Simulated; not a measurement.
# Ru2, PBE: a self-consistent calculation at fixed positions

Program: an electronic-structure code (development build), plane waves with its own PAW datasets. The cell is a known structure type with other elements put in, then strained and with its atoms displaced. It was generated, and needn't be a real material.

## Input

Lengths are in Å, energies in eV and positions fractional. Keys for the starting density, mixing and convergence are left out.

```yaml
crystal:
  lattice:
    - [2.795382, 0.015585, 0.002282]
    - [-1.384194, 2.395596, -0.02525]
    - [0.003603, -0.043959, 4.331841]
  atoms:
    - { symbol: Ru, position: [0.284741, 0.578414, 0.201067] }
    - { symbol: Ru, position: [0.648277, 0.254357, 0.784655] }
kpoints:
  mp_grid: { grid: [7, 7, 4], shift: [0.5, 0.0, 0.0] }
magnetization:
  spin_polarized: false
scf:
  occupations: { method: fermi_dirac }
  lower_state_search: "off"
hamiltonian:
  pseudopotentials: { kind: paw }
  xc: pbe
basis:
  ecutwfc: 420
```

## Result

- Free energy: -11756.5738 eV per cell, -5878.2869 eV per atom (its zero depends on the PAW datasets)
- Energy extrapolated to zero smearing: -11756.5352 eV per cell
- Valence electrons: 32
- k-points at the start of the run: 99
- Spin: not polarised

Electrons near each atom are the smooth valence density's integral over a sphere (radii in Å: Ru 1.40). The spheres may overlap, only waves up to 11 Å⁻¹ are summed, and the values aren't ionic charges.

| Atom | Electrons |
|---|---|
| Ru 1 | 15.47 |
| Ru 2 | 15.47 |

Long-wave Fourier components of the smooth valence density, as its integral over the cell times exp(-iG·r), in electrons:

| h k l | d, Å | Re | Im |
|---|---|---|---|
| 0 0 1 | 4.331 | 6.44 | 0.29 |
| 1 0 0 | 2.428 | -6.19 | -1.32 |
| 1 -1 0 | 2.405 | -7.96 | 2.59 |
| 0 1 0 | 2.403 | -6.84 | -3.96 |
| 0 0 2 | 2.166 | -11.2 | -1.00 |
| 1 0 -1 | 2.126 | 9.57 | 1.60 |
| 0 1 -1 | 2.119 | -10.7 | -5.59 |
| 1 -1 1 | 2.113 | 7.90 | -2.19 |
| 1 0 1 | 2.110 | -11.9 | -3.12 |
| 1 -1 -1 | 2.092 | -11.0 | 4.12 |
| 0 1 1 | 2.083 | 7.02 | 4.51 |
| 0 1 -2 | 1.625 | 0.18 | 0.08 |
| 1 0 -2 | 1.623 | 6.16 | 0.75 |
| 1 -1 2 | 1.619 | 6.61 | -1.51 |

This state isn't known to be the ground state.
